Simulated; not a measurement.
# Ce2C4B4, PBE: a self-consistent calculation at fixed positions

Program: an electronic-structure code (development build), plane waves with its own PAW datasets. The cell matches entry 1521691 of the Crystallography Open Database, at 0.998 times its volume per atom.

## Input

Lengths are in Å, energies in eV and positions fractional. Keys for the starting density, mixing and convergence are left out.

```yaml
crystal:
  lattice:
    - [5.392043, 0.0, 0.0]
    - [0.0, 5.392043, 0.0]
    - [0.0, 0.0, 3.841523]
  atoms:
    - { symbol: Ce, position: [0.0, 0.0, 0.0] }
    - { symbol: Ce, position: [0.5, 0.5, 0.0] }
    - { symbol: C, position: [0.16, 0.66, 0.5] }
    - { symbol: C, position: [0.34, 0.16, 0.5] }
    - { symbol: C, position: [0.84, 0.34, 0.5] }
    - { symbol: C, position: [0.66, 0.84, 0.5] }
    - { symbol: B, position: [0.361, 0.861, 0.5] }
    - { symbol: B, position: [0.139, 0.361, 0.5] }
    - { symbol: B, position: [0.639, 0.139, 0.5] }
    - { symbol: B, position: [0.861, 0.639, 0.5] }
kpoints:
  mp_grid: { grid: [4, 4, 5], shift: [0.5, 0.5, 0.5] }
magnetization:
  spin_polarized: false
scf:
  occupations: { method: fermi_dirac }
  lower_state_search: "off"
hamiltonian:
  pseudopotentials: { kind: paw }
  xc: pbe
basis:
  ecutwfc: 420
```

## Result

- Free energy: -14782.9772 eV per cell, -1478.2977 eV per atom (its zero depends on the PAW datasets)
- Energy extrapolated to zero smearing: -14782.8023 eV per cell
- Valence electrons: 52
- k-points at the start of the run: 9
- Spin: not polarised

Electrons near each atom are the smooth valence density's integral over a sphere (radii in Å: Ce 1.40, C 1.06, B 1.15). The spheres may overlap, only waves up to 11 Å⁻¹ are summed, and the values aren't ionic charges.

| Atom | Electrons |
|---|---|
| Ce 1 | 9.40 |
| Ce 2 | 9.40 |
| C 3 | 4.26 |
| C 4 | 4.26 |
| C 5 | 4.26 |
| C 6 | 4.26 |
| B 7 | 3.75 |
| B 8 | 3.75 |
| B 9 | 3.75 |
| B 10 | 3.75 |

Long-wave Fourier components of the smooth valence density, as its integral over the cell times exp(-iG·r), in electrons:

| h k l | d, Å | Re | Im |
|---|---|---|---|
| 0 0 1 | 3.841 | -6.27 | 0.00 |
| 1 1 0 | 3.813 | 6.42 | 0.00 |
| 1 -1 0 | 3.813 | 6.42 | 0.00 |
| 1 1 1 | 2.706 | 11.9 | 0.00 |
| 1 1 -1 | 2.706 | 11.9 | 0.00 |
| 1 -1 1 | 2.706 | 11.9 | 0.00 |
| 1 -1 -1 | 2.706 | 11.9 | 0.00 |
| 0 2 0 | 2.696 | 2.80 | 0.00 |
| 2 0 0 | 2.696 | 2.80 | 0.00 |
| 1 2 0 | 2.411 | -2.81 | 0.00 |
| 1 -2 0 | 2.411 | 2.81 | 0.00 |
| 2 1 0 | 2.411 | 2.81 | 0.00 |
| 2 -1 0 | 2.411 | -2.81 | 0.00 |
| 0 2 1 | 2.207 | 7.72 | 0.00 |

This state isn't known to be the ground state.
